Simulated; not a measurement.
# CeGe2Ni2, PBE +U: a self-consistent calculation at fixed positions

Program: an electronic-structure code (development build), plane waves with its own PAW datasets. The cell is a known structure type with other elements put in, at an estimated volume. It was generated, and needn't be a real material.

## Input

Lengths are in Å, energies in eV and positions fractional. Keys for the starting density, mixing and convergence are left out.

```yaml
crystal:
  lattice:
    - [2.09951119, 3.63645945, 0.0]
    - [-2.09951119, 3.63645945, 0.0]
    - [0.0, 0.0, 7.10286772]
  atoms:
    - { symbol: Ce, position: [0.0, 0.0, 0.0], spin: 1.0 }
    - { symbol: Ge, position: [0.33333, 0.33334, 0.2585], spin: 0.0 }
    - { symbol: Ge, position: [0.66667, 0.66666, 0.7415], spin: 0.0 }
    - { symbol: Ni, position: [0.33333, 0.33334, 0.6323], spin: -2.0 }
    - { symbol: Ni, position: [0.66667, 0.66666, 0.3677], spin: 2.0 }
kpoints:
  mp_grid: { grid: [5, 5, 3], shift: [0.0, 0.0, 0.0] }
magnetization:
  spin_polarized: true
scf:
  occupations: { method: methfessel_paxton, width: 0.2347 }
hamiltonian:
  pseudopotentials: { kind: paw }
  xc: pbe
  hubbard:
    projectors: all-electron-ortho-atomic
    sites:
      - { species: Ce, l: f, u: 5.43, j: 0.77 }
      - { species: Ni, l: d, u: 6.74, j: 0.72 }
basis:
  ecutwfc: 420
```

## Result

- Free energy: -26840.9144 eV per cell, -5368.1829 eV per atom (its zero depends on the PAW datasets)
- Energy extrapolated to zero smearing: -26840.9135 eV per cell
- Valence electrons: 76
- k-points at the start of the run: 38 (the crystal's symmetry wasn't imposed)
- Spin: collinear
- Total spin moment of the cell: about 1.1 μB

Electrons near each atom are the smooth valence density's integral over a sphere (radii in Å: Ce 1.40, Ge 1.40, Ni 1.38). The spheres may overlap, only waves up to 11 Å⁻¹ are summed, and the values aren't ionic charges. The spin moments are the program's own, from other spheres that don't overlap.

| Atom | Electrons | Spin moment, μB |
|---|---|---|
| Ce 1 | 9.30 | 0.99 |
| Ge 2 | 13.05 | -0.04 |
| Ge 3 | 13.05 | 0.05 |
| Ni 4 | 17.38 | -0.96 |
| Ni 5 | 17.38 | 0.97 |

Long-wave Fourier components of the smooth valence density, as its integral over the cell times exp(-iG·r), in electrons:

| h k l | d, Å | Re | Im |
|---|---|---|---|
| 0 0 1 | 7.103 | -14.4 | 0.00 |
| 1 0 0 | 3.636 | -19.4 | -0.04 |
| 0 1 0 | 3.636 | -19.4 | 0.04 |
| 1 1 0 | 3.636 | -19.4 | 0.00 |
| 0 0 2 | 3.551 | -17.9 | 0.00 |
| 1 0 1 | 3.237 | 15.7 | 0.03 |
| 1 0 -1 | 3.237 | 14.5 | 0.06 |
| 0 1 1 | 3.237 | 15.7 | -0.03 |
| 0 1 -1 | 3.237 | 14.5 | -0.06 |
| 1 1 1 | 3.237 | 14.5 | 0.00 |
| 1 1 -1 | 3.237 | 15.7 | 0.00 |
| 0 1 2 | 2.541 | -6.70 | 0.09 |
| 0 1 -2 | 2.541 | 33.0 | 0.04 |
| 1 0 2 | 2.541 | -6.70 | -0.08 |

This state isn't known to be the ground state. An open f shell has many self-consistent states, and a run often ends in a higher one.
